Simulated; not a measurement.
# O3PbTi, r2SCAN +U: a self-consistent calculation at fixed positions

Program: an electronic-structure code (development build), plane waves with its own PAW datasets. The cell is strained, with displaced atoms. It was generated, and needn't be a real material.

## Input

Lengths are in Å, energies in eV and positions fractional. Keys for the starting density, mixing and convergence are left out.

```yaml
crystal:
  lattice:
    - [4.07073538, 0.05477158, 0.08342379]
    - [0.05477158, 3.77251185, 0.08264668]
    - [0.08835797, 0.0875349, 4.32910705]
  atoms:
    - { symbol: O, position: [0.50247351, 6.815e-05, 0.61195032] }
    - { symbol: O, position: [0.99149661, 0.49912232, 0.60956105] }
    - { symbol: O, position: [0.50620291, 0.49732638, 0.13147821] }
    - { symbol: Pb, position: [0.99704298, 0.00169834, 0.99917932] }
    - { symbol: Ti, position: [0.49262223, 0.50300277, 0.52472094] }
kpoints:
  mp_grid: { grid: [5, 5, 4], shift: [0.0, 0.0, 0.0] }
magnetization:
  spin_polarized: true
  magnetic_field: 17.84
scf:
  occupations: { method: gaussian, width: 0.0418 }
hamiltonian:
  pseudopotentials: { kind: paw }
  xc: r2scan
  hubbard:
    projectors: all-electron-ortho-atomic
    sites: [{ species: Ti, l: d, u_eff: 4.73 }]
basis:
  ecutwfc: 500
```

## Result

- Free energy: -16131.6744 eV per cell, -3226.3349 eV per atom (its zero depends on the PAW datasets)
- Energy extrapolated to zero smearing: -16131.6744 eV per cell
- Valence electrons: 44
- k-points at the start of the run: 51
- Spin: collinear, with every site's spin moment under 0.01 μB

Electrons near each atom are the smooth valence density's integral over a sphere (radii in Å: O 0.95, Pb 1.40, Ti 1.40). The spheres may overlap, only waves up to 11 Å⁻¹ are summed, and the values aren't ionic charges.

| Atom | Electrons |
|---|---|
| O 1 | 5.79 |
| O 2 | 5.71 |
| O 3 | 5.77 |
| Pb 4 | 11.79 |
| Ti 5 | 12.03 |

Eigenvalues of the Hubbard occupation matrices (spin up; spin down):

- Ti 5 3d: 0.12 0.17 0.19 0.26 0.30; 0.12 0.17 0.19 0.26 0.30

Long-wave Fourier components of the smooth valence density, as the integral over the cell of the density times exp(-iG·r), in electrons:

| h k l | d, Å | Re | Im |
|---|---|---|---|
| 0 0 1 | 4.324 | -3.49 | 4.29 |
| 1 0 0 | 4.067 | -4.27 | 0.35 |
| 0 1 0 | 3.769 | -4.24 | -0.05 |
| 1 0 1 | 3.023 | 11.4 | 2.58 |
| 1 0 -1 | 2.905 | 11.0 | -1.84 |
| 0 1 1 | 2.901 | 11.0 | 2.08 |
| 1 1 0 | 2.802 | 9.26 | -0.04 |
| 0 1 -1 | 2.785 | 10.7 | -2.44 |
| 1 -1 0 | 2.728 | 9.00 | 0.24 |
| 1 1 1 | 2.417 | 8.49 | -6.92 |
| 1 -1 -1 | 2.311 | 8.09 | 6.29 |
| 1 -1 1 | 2.304 | 7.80 | -6.78 |
| 1 1 -1 | 2.291 | 7.84 | 6.44 |
| 0 0 2 | 2.162 | 10.8 | -11.7 |

This state isn't known to be the ground state.
